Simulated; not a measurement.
# Nd4Sb4Au4, PBE: a self-consistent calculation at fixed positions

Program: an electronic-structure code (development build), plane waves with its own PAW datasets. The cell matches entry 4123310 of the Crystallography Open Database, at 1.021 times its volume per atom.

## Input

Lengths are in Å, energies in eV and positions fractional. Keys for the starting density, mixing and convergence are left out.

```yaml
crystal:
  lattice:
    - [2.305844, 3.993845, 0.0]
    - [-4.611697, 0.0, 0.0]
    - [0.0, 0.0, 16.591459]
  atoms:
    - { symbol: Nd, position: [0.0, 0.0, 0.0] }
    - { symbol: Nd, position: [0.0, 0.0, 0.5] }
    - { symbol: Sb, position: [0.66667, 0.33334, 0.10958] }
    - { symbol: Sb, position: [0.33333, 0.66666, 0.60958] }
    - { symbol: Sb, position: [0.66667, 0.33334, 0.39042] }
    - { symbol: Sb, position: [0.33333, 0.66666, 0.89042] }
    - { symbol: Au, position: [0.66667, 0.33334, 0.65955] }
    - { symbol: Au, position: [0.33333, 0.66666, 0.15955] }
    - { symbol: Au, position: [0.66667, 0.33334, 0.84045] }
    - { symbol: Au, position: [0.33333, 0.66666, 0.34045] }
    - { symbol: Nd, position: [0.0, 0.0, 0.25] }
    - { symbol: Nd, position: [0.0, 0.0, 0.75] }
kpoints:
  mp_grid: { grid: [5, 5, 1], shift: [0.0, 0.0, 0.0] }
magnetization:
  spin_polarized: false
scf:
  occupations: { method: fermi_dirac }
  lower_state_search: "off"
hamiltonian:
  pseudopotentials: { kind: paw }
  xc: pbe
basis:
  ecutwfc: 420
```

## Result

- Free energy: -107863.2448 eV per cell, -8988.6037 eV per atom (its zero depends on the PAW datasets)
- Energy extrapolated to zero smearing: -107861.9439 eV per cell
- Valence electrons: 192
- k-points at the start of the run: 5
- Spin: not polarised

Electrons near each atom are the smooth valence density's integral over a sphere (radii in Å: Nd 1.40, Sb 1.40, Au 1.40). The spheres may overlap, only waves up to 11 Å⁻¹ are summed, and the values aren't ionic charges.

| Atom | Electrons |
|---|---|
| Nd 1 | 11.52 |
| Nd 2 | 11.52 |
| Sb 3 | 13.22 |
| Sb 4 | 13.22 |
| Sb 5 | 13.22 |
| Sb 6 | 13.22 |
| Au 7 | 17.94 |
| Au 8 | 17.94 |
| Au 9 | 17.94 |
| Au 10 | 17.94 |
| Nd 11 | 11.53 |
| Nd 12 | 11.53 |

Long-wave Fourier components of the smooth valence density, as its integral over the cell times exp(-iG·r), in electrons:

| h k l | d, Å | Re | Im |
|---|---|---|---|
| 0 0 2 | 8.296 | -19.3 | 0.00 |
| 0 0 4 | 4.148 | -42.4 | 0.00 |
| 1 0 0 | 3.994 | -15.5 | 0.00 |
| 0 1 0 | 3.994 | -15.5 | 0.00 |
| 1 -1 0 | 3.994 | -15.5 | 0.00 |
| 1 0 1 | 3.883 | -17.7 | 0.00 |
| 1 0 -1 | 3.883 | 17.7 | 0.00 |
| 0 1 1 | 3.883 | 17.7 | 0.00 |
| 0 1 -1 | 3.883 | -17.7 | 0.00 |
| 1 -1 1 | 3.883 | 17.7 | 0.00 |
| 1 -1 -1 | 3.883 | -17.7 | 0.00 |
| 1 0 2 | 3.599 | 7.34 | 0.00 |
| 1 0 -2 | 3.599 | 7.34 | 0.00 |
| 0 1 2 | 3.599 | 7.34 | 0.00 |

This state isn't known to be the ground state.
